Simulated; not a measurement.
# Sn6Y10, r2SCAN: a self-consistent calculation at fixed positions

Program: an electronic-structure code (development build), plane waves with its own PAW datasets. The cell is a slab in vacuum. It was generated, and needn't be a real material.

## Input

Lengths are in Å, energies in eV and positions fractional. Keys for the starting density, mixing and convergence are left out.

```yaml
crystal:
  lattice:
    - [9.150623, 0.0, 0.0]
    - [-0.65976, 6.364938, 0.0]
    - [0.0, 0.0, 23.09046711]
  atoms:
    - { symbol: Sn, position: [0.72962, 0.246882, 0.50473164] }
    - { symbol: Sn, position: [0.373804, 0.739927, 0.50972115] }
    - { symbol: Sn, position: [0.143066, 0.213876, 0.62736408] }
    - { symbol: Sn, position: [0.854858, 0.75337, 0.42338308] }
    - { symbol: Sn, position: [0.24961, 0.187349, 0.44374511] }
    - { symbol: Sn, position: [0.948911, 0.694736, 0.63188272] }
    - { symbol: "Y", position: [0.930281, 0.242952, 0.38925377] }
    - { symbol: "Y", position: [0.194779, 0.76372, 0.36811728] }
    - { symbol: "Y", position: [0.753874, 0.207298, 0.62608936] }
    - { symbol: "Y", position: [0.683267, 0.655796, 0.54462982] }
    - { symbol: "Y", position: [0.412326, 0.22597, 0.55052764] }
    - { symbol: "Y", position: [0.305477, 0.685095, 0.62834827] }
    - { symbol: "Y", position: [0.57712, 0.952936, 0.40619806] }
    - { symbol: "Y", position: [0.041689, 0.471191, 0.52978368] }
    - { symbol: "Y", position: [0.028189, 0.993386, 0.52283639] }
    - { symbol: "Y", position: [0.542038, 0.48946, 0.40413092] }
kpoints:
  mp_grid: { grid: [2, 3, 1], shift: [0.0, 0.5, 0.0] }
magnetization:
  spin_polarized: false
scf:
  occupations: { method: cold, width: 0.2177 }
  lower_state_search: "off"
hamiltonian:
  pseudopotentials: { kind: paw }
  xc: r2scan
efield:
  axis: 3
  dipole_correction: true
basis:
  ecutwfc: 500
```

## Result

- Free energy: -74830.2971 eV per cell, -4676.8936 eV per atom (its zero depends on the PAW datasets)
- Energy extrapolated to zero smearing: -74830.2955 eV per cell
- Valence electrons: 194
- k-points at the start of the run: 4
- Spin: not polarised

Electrons near each atom are the smooth valence density's integral over a sphere (radii in Å: Sn 1.40, Y 1.40). The spheres may overlap, only waves up to 11 Å⁻¹ are summed, and the values aren't ionic charges.

| Atom | Electrons |
|---|---|
| Sn 1 | 12.54 |
| Sn 2 | 12.40 |
| Sn 3 | 12.34 |
| Sn 4 | 12.38 |
| Sn 5 | 12.41 |
| Sn 6 | 12.29 |
| Y 7 | 8.72 |
| Y 8 | 8.65 |
| Y 9 | 8.76 |
| Y 10 | 8.87 |
| Y 11 | 8.87 |
| Y 12 | 8.79 |
| Y 13 | 8.88 |
| Y 14 | 8.94 |
| Y 15 | 8.95 |
| Y 16 | 8.82 |

Long-wave Fourier components of the smooth valence density, as its integral over the cell times exp(-iG·r), in electrons:

| h k l | d, Å | Re | Im |
|---|---|---|---|
| 0 0 1 | 23.090 | -163 | 8.63 |
| 0 0 2 | 11.545 | 87.9 | -8.87 |
| 1 0 0 | 9.102 | 15.5 | -2.91 |
| 1 0 1 | 8.468 | -5.03 | 11.0 |
| 1 0 -1 | 8.468 | -13.5 | -9.27 |
| 0 0 3 | 7.697 | -12.2 | 0.23 |
| 1 0 2 | 7.148 | -11.5 | -9.89 |
| 1 0 -2 | 7.148 | 2.31 | 16.4 |
| 0 1 0 | 6.365 | -1.05 | -0.67 |
| 0 1 1 | 6.136 | 4.91 | -3.20 |
| 0 1 -1 | 6.136 | -4.11 | 7.93 |
| 1 0 3 | 5.877 | 22.5 | 2.21 |
| 1 0 -3 | 5.877 | 8.93 | -12.7 |
| 0 0 4 | 5.773 | -28.9 | 9.11 |

This state isn't known to be the ground state.
